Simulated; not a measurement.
# SiHSnTe, a composed functional: a self-consistent calculation at fixed positions

Program: an electronic-structure code (development build), plane waves with its own PAW datasets. The cell is a known structure type with other elements put in, at an estimated volume. It was generated, and needn't be a real material.

## Input

Lengths are in Å, energies in eV and positions fractional. Keys for the starting density, mixing and convergence are left out.

```yaml
crystal:
  lattice:
    - [4.496232, 0.0, 0.0]
    - [-2.248116, 3.893852, 0.0]
    - [0.0, 0.0, 5.313239]
  atoms:
    - { symbol: Si, position: [0.6667, 0.3333, 0.5877] }
    - { symbol: H, position: [0.6667, 0.3333, 0.9092] }
    - { symbol: Sn, position: [0.3333, 0.6667, 0.4594] }
    - { symbol: Te, position: [0.0, 0.0, 0.0] }
kpoints:
  mp_grid: { grid: [5, 5, 4], shift: [0.0, 0.0, 0.5] }
magnetization:
  spin_polarized: false
scf:
  occupations: { method: fermi_dirac }
  lower_state_search: "off"
hamiltonian:
  pseudopotentials: { kind: paw }
  xc:
    exchange: { pbe: { weight: 1.0, kappa: 0.66, mu: 0.2584 } }
    correlation: { pbe: { weight: 1.0, beta: 0.0702 } }
basis:
  ecutwfc: 420
```

## Result

- Free energy: -13712.4563 eV per cell, -3428.1141 eV per atom (its zero depends on the PAW datasets)
- Energy extrapolated to zero smearing: -13712.4150 eV per cell
- Valence electrons: 35
- k-points at the start of the run: 30
- Spin: not polarised

Electrons near each atom are the smooth valence density's integral over a sphere (radii in Å: Si 1.40, H 0.66, Sn 1.40, Te 1.40). The spheres may overlap, only waves up to 11 Å⁻¹ are summed, and the values aren't ionic charges.

| Atom | Electrons |
|---|---|
| Si 1 | 3.19 |
| H 2 | 0.60 |
| Sn 3 | 12.16 |
| Te 4 | 13.91 |

Long-wave Fourier components of the smooth valence density, as its integral over the cell times exp(-iG·r), in electrons:

| h k l | d, Å | Re | Im |
|---|---|---|---|
| 0 0 1 | 5.313 | 0.66 | -1.04 |
| 0 1 0 | 3.894 | 5.15 | 6.22 |
| 1 0 0 | 3.894 | 5.15 | -6.22 |
| 1 -1 0 | 3.894 | 5.15 | 6.22 |
| 0 1 1 | 3.141 | 16.7 | -6.12 |
| 0 1 -1 | 3.141 | 11.3 | -7.23 |
| 1 0 1 | 3.141 | 11.3 | 7.23 |
| 1 0 -1 | 3.141 | 16.7 | 6.12 |
| 1 -1 1 | 3.141 | 16.7 | -6.12 |
| 1 -1 -1 | 3.141 | 11.3 | -7.23 |
| 0 0 2 | 2.657 | 15.3 | 3.49 |
| 1 1 0 | 2.248 | 13.6 | 0.00 |
| 1 -2 0 | 2.248 | 13.6 | 0.00 |
| 2 -1 0 | 2.248 | 13.6 | 0.00 |

This state isn't known to be the ground state.
